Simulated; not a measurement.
# NaCrS2, a composed functional: a self-consistent calculation at fixed positions

Program: an electronic-structure code (development build), plane waves with its own PAW datasets. The cell is a known structure type with other elements put in, then strained and with its atoms displaced. It was generated, and needn't be a real material.

## Input

Lengths are in Å, energies in eV and positions fractional. Keys for the starting density, mixing and convergence are left out.

```yaml
crystal:
  lattice:
    - [1.756837, 3.048647, 0.006255]
    - [-1.740808, 3.039393, 0.001]
    - [0.004153, -2.021776, 6.330051]
  atoms:
    - { symbol: Na, position: [0.391267, 0.51594, 0.495826] }
    - { symbol: Cr, position: [0.028771, 0.977309, 0.987739] }
    - { symbol: S, position: [0.255669, 0.26453, 0.810635] }
    - { symbol: S, position: [0.800446, 0.660186, 0.186056] }
kpoints:
  mp_grid: { grid: [6, 6, 3], shift: [0.0, 0.5, 0.0] }
magnetization:
  spin_polarized: false
scf:
  occupations: { method: fermi_dirac }
  lower_state_search: "off"
hamiltonian:
  pseudopotentials: { kind: paw }
  xc: { exchange: { slater: 0.86, b88: 0.14 }, correlation: lda }
basis:
  ecutwfc: 420
```

## Result

- Free energy: -6562.7160 eV per cell, -1640.6790 eV per atom (its zero depends on the PAW datasets)
- Energy extrapolated to zero smearing: -6562.6262 eV per cell
- Valence electrons: 35
- k-points at the start of the run: 54
- Spin: not polarised

Electrons near each atom are the smooth valence density's integral over a sphere (radii in Å: Na 1.40, Cr 1.40, S 1.32). The spheres may overlap, only waves up to 11 Å⁻¹ are summed, and the values aren't ionic charges.

| Atom | Electrons |
|---|---|
| Na 1 | 8.40 |
| Cr 2 | 13.79 |
| S 3 | 5.54 |
| S 4 | 5.47 |

Long-wave Fourier components of the smooth valence density, as the integral over the cell of the density times exp(-iG·r), in electrons:

| h k l | d, Å | Re | Im |
|---|---|---|---|
| 0 0 1 | 6.332 | 8.22 | 0.78 |
| 0 0 2 | 3.166 | 12.2 | 1.76 |
| 1 1 -1 | 3.005 | 2.63 | -4.68 |
| 1 0 0 | 3.003 | 4.87 | -6.06 |
| 0 1 0 | 2.987 | 1.02 | 1.60 |
| 1 1 0 | 2.901 | 9.72 | 2.97 |
| 1 0 -1 | 2.892 | 9.83 | 2.47 |
| 0 1 -1 | 2.884 | 10.8 | -1.38 |
| 1 0 1 | 2.565 | 16.7 | 2.54 |
| 1 1 -2 | 2.560 | 16.7 | 1.65 |
| 0 1 1 | 2.550 | 17.0 | 2.03 |
| 1 1 1 | 2.378 | 1.26 | -3.25 |
| 1 0 -2 | 2.369 | 0.15 | -5.61 |
| 0 1 -2 | 2.369 | 0.64 | 0.51 |

This state isn't known to be the ground state. Spin polarisation was switched off, and a magnetic state may lie much lower.
